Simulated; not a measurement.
# Zr2S4, HSE06: a self-consistent calculation at fixed positions

Program: an electronic-structure code (development build), plane waves with its own PAW datasets. The cell is strained, with displaced atoms. It was generated, and needn't be a real material.

## Input

Lengths are in Å, energies in eV and positions fractional. Keys for the starting density, mixing and convergence are left out.

```yaml
crystal:
  lattice:
    - [5.551558, 3.105587, -0.00173]
    - [-1.864171, 3.129232, -0.006535]
    - [0.003872, -0.009925, 5.801754]
  atoms:
    - { symbol: Zr, position: [0.965225, 0.951875, 0.972988] }
    - { symbol: Zr, position: [0.438188, 0.495654, 0.964329] }
    - { symbol: S, position: [0.166025, 0.438009, 0.19749] }
    - { symbol: S, position: [0.664138, 0.940234, 0.29868] }
    - { symbol: S, position: [0.30985, 0.10751, 0.720144] }
    - { symbol: S, position: [0.852172, 0.510408, 0.742641] }
kpoints:
  mp_grid: { grid: [2, 3, 2], shift: [0, 0, 0] }
magnetization:
  spin_polarized: false
scf:
  occupations: { method: fermi_dirac }
hamiltonian:
  pseudopotentials: { kind: paw }
  xc: hse06
basis:
  ecutwfc: 420
```

## Result

The hybrid ran on the mesh above. Its free energy and density were then corrected to a 3×5×3 mesh, by adding the change that a PBE run showed between the two meshes.

- Free energy: -11989.1700 eV per cell, -1998.1950 eV per atom (its zero depends on the PAW datasets)
- Valence electrons: 48
- k-points at the start of the run: 8
- Spin: not polarised

Electrons near each atom are the smooth valence density's integral over a sphere (radii in Å: Zr 1.40, S 1.32). The spheres may overlap, only waves up to 11 Å⁻¹ are summed, and the values aren't ionic charges.

| Atom | Electrons |
|---|---|
| Zr 1 | 10.17 |
| Zr 2 | 10.31 |
| S 3 | 5.64 |
| S 4 | 5.17 |
| S 5 | 5.62 |
| S 6 | 5.59 |

Long-wave Fourier components of the smooth valence density, as its integral over the cell times exp(-iG·r), in electrons:

| h k l | d, Å | Re | Im |
|---|---|---|---|
| 1 0 0 | 6.359 | 1.59 | -2.21 |
| 0 0 1 | 5.802 | 17.6 | 3.98 |
| 1 0 -1 | 4.287 | 1.05 | -3.72 |
| 1 0 1 | 4.285 | 2.90 | -2.15 |
| 0 1 0 | 3.641 | -1.14 | -0.11 |
| 1 -1 0 | 3.197 | 10.5 | 2.21 |
| 2 0 0 | 3.179 | 4.22 | 6.83 |
| 1 1 0 | 3.123 | 1.97 | 5.50 |
| 0 1 -1 | 3.089 | -3.46 | 2.24 |
| 0 1 1 | 3.079 | -0.89 | 0.20 |
| 0 0 2 | 2.901 | 1.57 | 3.16 |
| 1 -1 1 | 2.804 | 18.6 | 4.16 |
| 1 -1 -1 | 2.797 | 1.91 | -0.11 |
| 2 0 -1 | 2.789 | 17.5 | 3.96 |

This state isn't known to be the ground state.
